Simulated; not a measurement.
# NdGa2, LDA +U with spin-orbit coupling: a self-consistent calculation at fixed positions

Program: an electronic-structure code (development build), plane waves with its own PAW datasets. The cell matches entry 1522483 of the Crystallography Open Database, at 0.996 times its volume per atom.

## Input

Lengths are in Å, energies in eV and positions fractional. Keys for the starting density, mixing and convergence are left out.

```yaml
crystal:
  lattice:
    - [4.26963476, 0.0, 0.0]
    - [-2.13481738, 3.69761357, 0.0]
    - [0.0, 0.0, 4.26963476]
  atoms:
    - { symbol: Nd, position: [0.0, 0.0, 0.0], spin: 3, spin_axis: [-0.09814, -0.3834, -0.91835] }
    - { symbol: Ga, position: [0.3333, 0.6667, 0.5] }
    - { symbol: Ga, position: [0.6666, 0.3333, 0.5] }
kpoints:
  mp_grid: { grid: [5, 5, 4], shift: [0.0, 0.0, 0.5] }
magnetization:
  noncollinear: true
  spin_orbit: true
scf:
  occupations: { method: fermi_dirac }
hamiltonian:
  pseudopotentials: { kind: paw_fr }
  xc: lda
  hubbard:
    projectors: all-electron-ortho-atomic
    sites: [{ species: Nd, l: f, u_eff: 5.53 }]
basis:
  ecutwfc: 420
```

## Result

- Free energy: -14565.9308 eV per cell, -4855.3103 eV per atom (its zero depends on the PAW datasets)
- Energy extrapolated to zero smearing: -14565.9119 eV per cell
- Valence electrons: 40
- k-points at the start of the run: 100
- Spin: spinor wavefunctions
- Total spin moment of the cell: about (0.3, -1.3, -2.7) μB

Electrons near each atom are the smooth valence density's integral over a sphere (radii in Å: Nd 1.40, Ga 1.40). The spheres may overlap, only waves up to 11 Å⁻¹ are summed, and the values aren't ionic charges. The spin moments are the program's own, under a smooth weight round each atom that overlaps its neighbours', so an atom can show some of a neighbour's spin and they needn't add up to the total.

| Atom | Electrons | Spin moment (x, y, z), μB |
|---|---|---|
| Nd 1 | 11.39 | 0.27, -1.19, -2.44 |
| Ga 2 | 12.25 | 0.00, 0.00, 0.01 |
| Ga 3 | 12.25 | 0.00, 0.00, 0.01 |

Eigenvalues of the Hubbard occupation matrices (spin and orbital together):

- Nd 1 4f: 0.00 0.00 0.00 0.01 0.01 0.01 0.01 0.01 0.01 0.01 0.01 0.99 0.99 0.99

Long-wave Fourier components of the smooth valence density, as its integral over the cell times exp(-iG·r), in electrons:

| h k l | d, Å | Re | Im |
|---|---|---|---|
| 0 0 1 | 4.270 | -12.1 | 0.00 |
| 0 1 0 | 3.698 | -2.01 | 0.00 |
| 1 0 0 | 3.698 | -2.02 | 0.00 |
| 1 -1 0 | 3.698 | -2.02 | 0.00 |
| 0 1 1 | 2.795 | 14.6 | 0.00 |
| 0 1 -1 | 2.795 | 14.6 | 0.00 |
| 1 0 1 | 2.795 | 14.6 | 0.00 |
| 1 0 -1 | 2.795 | 14.6 | 0.00 |
| 1 -1 1 | 2.795 | 14.6 | 0.00 |
| 1 -1 -1 | 2.795 | 14.6 | 0.00 |
| 1 1 0 | 2.135 | 18.1 | 0.00 |
| 1 -2 0 | 2.135 | 18.1 | 0.00 |
| 0 0 2 | 2.135 | 18.1 | 0.00 |
| 2 -1 0 | 2.135 | 18.1 | 0.01 |

This state isn't known to be the ground state. An open f shell has many self-consistent states, and a run often ends in a higher one.
